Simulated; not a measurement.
# Si16C15, r2SCAN: a self-consistent calculation at fixed positions

Program: an electronic-structure code (development build), plane waves with its own PAW datasets. The cell is a crystal's, with a point defect. It was generated, and needn't be a real material.

## Input

Lengths are in Å, energies in eV and positions fractional. Keys for the starting density, mixing and convergence are left out.

```yaml
crystal:
  lattice:
    - [-4.35649144, 4.35649144, 4.35649144]
    - [4.35649144, -4.35649144, 4.35649144]
    - [4.35649144, 4.35649144, -4.35649144]
  atoms:
    - { symbol: Si, position: [0.0, 0.0, 0.004396106], spin: 0.25 }
    - { symbol: Si, position: [0.0, 0.254396106, 0.75], spin: 0.25 }
    - { symbol: Si, position: [0.0, 0.5, 0.5] }
    - { symbol: Si, position: [0.0, 0.75, 0.25] }
    - { symbol: Si, position: [0.254396106, 0.0, 0.75], spin: 0.25 }
    - { symbol: Si, position: [0.25, 0.25, 0.5] }
    - { symbol: Si, position: [0.25, 0.5, 0.25] }
    - { symbol: Si, position: [0.25, 0.75, 0.0] }
    - { symbol: Si, position: [0.5, 0.0, 0.5] }
    - { symbol: Si, position: [0.5, 0.25, 0.25] }
    - { symbol: Si, position: [0.5, 0.5, 0.0] }
    - { symbol: Si, position: [0.5, 0.75, 0.75] }
    - { symbol: Si, position: [0.75, 0.0, 0.25] }
    - { symbol: Si, position: [0.75, 0.25, 0.0] }
    - { symbol: Si, position: [0.75, 0.5, 0.75] }
    - { symbol: Si, position: [0.745603894, 0.745603894, 0.495603894], spin: 0.25 }
    - { symbol: C, position: [0.25, 0.25, 0.25] }
    - { symbol: C, position: [0.25, 0.5, 0.0] }
    - { symbol: C, position: [0.25, 0.75, 0.75] }
    - { symbol: C, position: [0.25, 0.0, 0.5] }
    - { symbol: C, position: [0.5, 0.25, 0.0] }
    - { symbol: C, position: [0.5, 0.5, 0.75] }
    - { symbol: C, position: [0.5, 0.75, 0.5] }
    - { symbol: C, position: [0.5, 0.0, 0.25] }
    - { symbol: C, position: [0.75, 0.25, 0.75] }
    - { symbol: C, position: [0.75, 0.5, 0.5] }
    - { symbol: C, position: [0.75, 0.75, 0.25] }
    - { symbol: C, position: [0.75, 0.0, 0.0] }
    - { symbol: C, position: [0.0, 0.25, 0.5] }
    - { symbol: C, position: [0.0, 0.5, 0.25] }
    - { symbol: C, position: [0.0, 0.75, 0.0] }
kpoints:
  mp_grid: { grid: [3, 3, 3], shift: [0.5, 0.5, 0.5] }
magnetization:
  spin_polarized: true
scf:
  occupations: { method: fermi_dirac, width: 0.0637 }
hamiltonian:
  pseudopotentials: { kind: paw }
  xc: r2scan
basis:
  ecutwfc: 500
total_charge: 1
```

## Result

- Free energy: -14015.4623 eV per cell, -452.1117 eV per atom (its zero depends on the PAW datasets)
- Energy extrapolated to zero smearing: -14015.4313 eV per cell
- Valence electrons: 123
- k-points at the start of the run: 4
- Spin: collinear
- Total spin moment of the cell: about 1.0 μB

Electrons near each atom are the smooth valence density's integral over a sphere (radii in Å: Si 1.40, C 1.06). The spheres may overlap, only waves up to 11 Å⁻¹ are summed, and the values aren't ionic charges. The spin moments are the program's own, from other spheres that don't overlap.

| Atom | Electrons | Spin moment, μB |
|---|---|---|
| Si 1 | 4.09 | 0.04 |
| Si 2 | 4.09 | 0.04 |
| Si 3 | 4.49 | 0.00 |
| Si 4 | 4.49 | 0.00 |
| Si 5 | 4.09 | 0.04 |
| Si 6 | 4.49 | 0.00 |
| Si 7 | 4.49 | 0.00 |
| Si 8 | 4.49 | 0.00 |
| Si 9 | 4.49 | 0.00 |
| Si 10 | 4.49 | 0.00 |
| Si 11 | 4.49 | 0.00 |
| Si 12 | 4.49 | 0.00 |
| Si 13 | 4.49 | 0.00 |
| Si 14 | 4.49 | 0.00 |
| Si 15 | 4.49 | 0.00 |
| Si 16 | 4.09 | 0.04 |
| C 17 | 4.26 | 0.01 |
| C 18 | 4.26 | 0.01 |
| C 19 | 4.26 | 0.01 |
| C 20 | 4.26 | 0.01 |
| C 21 | 4.26 | 0.01 |
| C 22 | 4.27 | 0.01 |
| C 23 | 4.26 | 0.01 |
| C 24 | 4.27 | 0.01 |
| C 25 | 4.26 | 0.01 |
| C 26 | 4.26 | 0.01 |
| C 27 | 4.26 | 0.01 |
| C 28 | 4.26 | 0.01 |
| C 29 | 4.26 | 0.01 |
| C 30 | 4.27 | 0.01 |
| C 31 | 4.26 | 0.01 |

Long-wave Fourier components of the smooth valence density, as its integral over the cell times exp(-iG·r), in electrons:

| h k l | d, Å | Re | Im |
|---|---|---|---|
| 1 0 -1 | 6.161 | 0.00 | 3.77 |
| 1 -1 0 | 6.161 | -3.77 | 0.00 |
| 0 0 1 | 6.161 | 0.00 | -3.77 |
| 0 1 0 | 6.161 | -3.77 | 0.00 |
| 0 1 -1 | 6.161 | 0.00 | 3.77 |
| 1 0 0 | 6.161 | -3.77 | 0.00 |
| 1 -1 -1 | 4.356 | 0.00 | 3.44 |
| 1 1 -1 | 4.356 | 0.00 | 3.44 |
| 1 -1 1 | 4.356 | 0.00 | -3.44 |
| 0 1 1 | 3.557 | 0.05 | -2.99 |
| 0 1 -2 | 3.557 | 2.99 | 0.05 |
| 0 2 -1 | 3.557 | 0.05 | 2.99 |
| 1 0 1 | 3.557 | 0.05 | -2.99 |
| 1 0 -2 | 3.557 | 2.99 | 0.05 |

This state isn't known to be the ground state.
